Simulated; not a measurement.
# FeF3, PBE +U: a self-consistent calculation at fixed positions

Program: an electronic-structure code (development build), plane waves with its own PAW datasets. The cell is a known structure type with other elements put in, at an estimated volume. It was generated, and needn't be a real material.

## Input

Lengths are in Å, energies in eV and positions fractional. Keys for the starting density, mixing and convergence are left out.

```yaml
crystal:
  lattice:
    - [3.80640905, 0.0, 0.0]
    - [0.0, 3.80640905, 0.0]
    - [0.0, 0.0, 3.80640905]
  atoms:
    - { symbol: Fe, position: [0.0, 0.0, 0.0], spin: -0.27 }
    - { symbol: F, position: [0.5, 0.0, 0.0], spin: 0.6 }
    - { symbol: F, position: [0.0, 0.5, 0.0], spin: 0.6 }
    - { symbol: F, position: [0.0, 0.0, 0.5], spin: 0.6 }
kpoints:
  mp_grid: { grid: [5, 5, 5], shift: [0.0, 0.0, 0.0] }
magnetization:
  spin_polarized: true
scf:
  occupations: { method: gaussian, width: 0.0124 }
hamiltonian:
  pseudopotentials: { kind: paw }
  xc: pbe
  hubbard:
    projectors: all-electron-ortho-atomic
    sites: [{ species: Fe, l: d, u_eff: 2.37 }]
basis:
  ecutwfc: 420
```

## Result

- Free energy: -6904.8162 eV per cell, -1726.2040 eV per atom (its zero depends on the PAW datasets)
- Valence electrons: 37
- Spin: collinear
- Total spin moment of the cell: about -5.0 μB

Electrons near each atom are the smooth valence density's integral over a sphere (radii in Å: Fe 1.40, F 0.96). The spheres may overlap, only waves up to 11 Å⁻¹ are summed, and the values aren't ionic charges. The spin moments are the program's own, from other spheres that don't overlap.

| Atom | Electrons | Spin moment, μB |
|---|---|---|
| Fe 1 | 16.20 | -4.00 |
| F 2 | 6.76 | -0.19 |
| F 3 | 6.76 | -0.19 |
| F 4 | 6.76 | -0.19 |

Eigenvalues of the Hubbard occupation matrices (spin up; spin down):

- Fe 1 3d: 0.11 0.11 0.11 0.19 0.19; 0.99 0.99 0.99 0.99 0.99

Long-wave Fourier components of the smooth valence density, as its integral over the cell times exp(-iG·r), in electrons:

| h k l | d, Å | Re | Im |
|---|---|---|---|
| 0 0 1 | 3.806 | 18.3 | 0.00 |
| 0 1 0 | 3.806 | 18.3 | 0.00 |
| 1 0 0 | 3.806 | 18.3 | 0.00 |
| 0 1 1 | 2.692 | 5.24 | 0.00 |
| 0 1 -1 | 2.692 | 5.24 | 0.00 |
| 1 0 1 | 2.692 | 5.24 | 0.00 |
| 1 0 -1 | 2.692 | 5.24 | 0.00 |
| 1 1 0 | 2.692 | 5.24 | 0.00 |
| 1 -1 0 | 2.692 | 5.24 | 0.00 |
| 1 1 1 | 2.198 | -4.12 | 0.00 |
| 1 1 -1 | 2.198 | -4.12 | 0.00 |
| 1 -1 1 | 2.198 | -4.12 | 0.00 |
| 1 -1 -1 | 2.198 | -4.12 | 0.00 |
| 0 0 2 | 1.903 | 19.3 | 0.00 |

This state isn't known to be the ground state.
